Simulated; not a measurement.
# F6CaPb, PBE: a self-consistent calculation at fixed positions

Program: an electronic-structure code (development build), plane waves with its own PAW datasets. The cell is strained, with displaced atoms. It was generated, and needn't be a real material.

## Input

Lengths are in Å, energies in eV and positions fractional. Keys for the starting density, mixing and convergence are left out.

```yaml
crystal:
  lattice:
    - [0.017148, 4.394292, 4.13332]
    - [4.196545, 0.053974, 4.096494]
    - [4.250653, 4.411574, -0.000135]
  atoms:
    - { symbol: F, position: [0.754915, 0.240146, 0.258734] }
    - { symbol: F, position: [0.24194, 0.764277, 0.25825] }
    - { symbol: F, position: [0.24049, 0.753318, 0.745378] }
    - { symbol: F, position: [0.738876, 0.257805, 0.761054] }
    - { symbol: F, position: [0.231508, 0.249651, 0.757679] }
    - { symbol: F, position: [0.754759, 0.735437, 0.254129] }
    - { symbol: Ca, position: [0.502529, 0.49667, 0.508813] }
    - { symbol: Pb, position: [0.994199, 0.01038, 0.001196] }
kpoints:
  mp_grid: { grid: [4, 4, 4], shift: [0.0, 0.5, 0.0] }
magnetization:
  spin_polarized: false
scf:
  occupations: { method: fermi_dirac }
  lower_state_search: "off"
hamiltonian:
  pseudopotentials: { kind: paw }
  xc: pbe
basis:
  ecutwfc: 420
```

## Result

- Free energy: -18577.5036 eV per cell, -2322.1880 eV per atom (its zero depends on the PAW datasets)
- Energy extrapolated to zero smearing: -18577.5036 eV per cell
- Valence electrons: 66
- k-points at the start of the run: 32
- Spin: not polarised

Electrons near each atom are the smooth valence density's integral over a sphere (radii in Å: F 0.96, Ca 1.40, Pb 1.40). The spheres may overlap, only waves up to 11 Å⁻¹ are summed, and the values aren't ionic charges.

| Atom | Electrons |
|---|---|
| F 1 | 6.72 |
| F 2 | 6.67 |
| F 3 | 6.70 |
| F 4 | 6.69 |
| F 5 | 6.75 |
| F 6 | 6.72 |
| Ca 7 | 8.95 |
| Pb 8 | 12.10 |

Long-wave Fourier components of the smooth valence density, as its integral over the cell times exp(-iG·r), in electrons:

| h k l | d, Å | Re | Im |
|---|---|---|---|
| 0 0 1 | 4.913 | 2.47 | 0.31 |
| 1 1 1 | 4.911 | 2.10 | 0.05 |
| 1 0 0 | 4.888 | 4.16 | 0.53 |
| 0 1 0 | 4.831 | 2.93 | -0.80 |
| 1 0 1 | 4.375 | 29.3 | -0.13 |
| 0 1 1 | 4.215 | 28.9 | -2.54 |
| 1 1 0 | 4.115 | 28.8 | -1.03 |
| 1 1 2 | 3.061 | 2.17 | 0.58 |
| 2 1 1 | 3.011 | 2.06 | -0.93 |
| 1 -1 0 | 3.010 | 2.04 | -0.87 |
| 0 1 -1 | 2.984 | 1.96 | -0.45 |
| 1 0 -1 | 2.958 | 1.92 | 0.68 |
| 1 2 1 | 2.931 | 1.81 | -3.94 |
| 2 1 2 | 2.630 | 1.13 | 0.57 |

This state isn't known to be the ground state.
